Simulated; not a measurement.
# Sr4Bi4Al2, r2SCAN: a self-consistent calculation at fixed positions

Program: an electronic-structure code (development build), plane waves with its own PAW datasets. The cell is a slab in vacuum. It was generated, and needn't be a real material.

## Input

Lengths are in Å, energies in eV and positions fractional. Keys for the starting density, mixing and convergence are left out.

```yaml
crystal:
  lattice:
    - [11.658887, 0.0, 0.0]
    - [-5.689198, -10.952792, 0.0]
    - [0.0, 0.0, 13.194292]
  atoms:
    - { symbol: Sr, position: [0.666735, 0.075392, 0.010645] }
    - { symbol: Sr, position: [0.683647, 0.773786, 0.148101] }
    - { symbol: Sr, position: [0.793346, 0.480639, 0.114701] }
    - { symbol: Sr, position: [0.066357, 0.371634, 0.03256] }
    - { symbol: Bi, position: [0.201271, 0.169461, 0.067876] }
    - { symbol: Bi, position: [0.129225, 0.66497, 0.080818] }
    - { symbol: Bi, position: [0.361019, 0.59443, 0.167473] }
    - { symbol: Bi, position: [0.918366, 0.097488, 0.172206] }
    - { symbol: Al, position: [0.376737, 0.8345, 0.17737] }
    - { symbol: Al, position: [0.435564, 0.417364, 0.091005] }
kpoints:
  mp_grid: { grid: [2, 2, 1], shift: [0.5, 0.0, 0.0] }
magnetization:
  spin_polarized: false
scf:
  occupations: { method: fermi_dirac }
  lower_state_search: "off"
hamiltonian:
  pseudopotentials: { kind: paw }
  xc: r2scan
basis:
  ecutwfc: 500
```

## Result

- Free energy: -64940.5842 eV per cell, -6494.0584 eV per atom (its zero depends on the PAW datasets)
- Energy extrapolated to zero smearing: -64940.4322 eV per cell
- Valence electrons: 106
- k-points at the start of the run: 2
- Spin: not polarised

Electrons near each atom are the smooth valence density's integral over a sphere (radii in Å: Sr 1.40, Bi 1.40, Al 1.40). The spheres may overlap, only waves up to 11 Å⁻¹ are summed, and the values aren't ionic charges.

| Atom | Electrons |
|---|---|
| Sr 1 | 7.90 |
| Sr 2 | 7.91 |
| Sr 3 | 7.90 |
| Sr 4 | 7.94 |
| Bi 5 | 12.75 |
| Bi 6 | 12.82 |
| Bi 7 | 12.88 |
| Bi 8 | 12.80 |
| Al 9 | 1.66 |
| Al 10 | 1.65 |

Long-wave Fourier components of the smooth valence density, as its integral over the cell times exp(-iG·r), in electrons:

| h k l | d, Å | Re | Im |
|---|---|---|---|
| 0 0 1 | 13.194 | 74.6 | -58.9 |
| 0 1 0 | 10.953 | -7.33 | -2.37 |
| 1 0 0 | 10.346 | 15.7 | -9.91 |
| 1 -1 0 | 10.237 | 1.35 | 31.1 |
| 0 1 1 | 8.428 | 0.58 | -0.50 |
| 0 1 -1 | 8.428 | -11.7 | -12.1 |
| 1 0 1 | 8.142 | 9.77 | -15.8 |
| 1 0 -1 | 8.142 | 17.8 | -2.75 |
| 1 -1 1 | 8.088 | 18.0 | 9.56 |
| 1 -1 -1 | 8.088 | -24.2 | 23.8 |
| 0 0 2 | 6.597 | 15.3 | -66.6 |
| 1 1 0 | 6.224 | 5.63 | 0.04 |
| 1 -2 0 | 6.153 | 11.7 | 21.1 |
| 2 -1 0 | 5.829 | -2.02 | -2.26 |

This state isn't known to be the ground state.
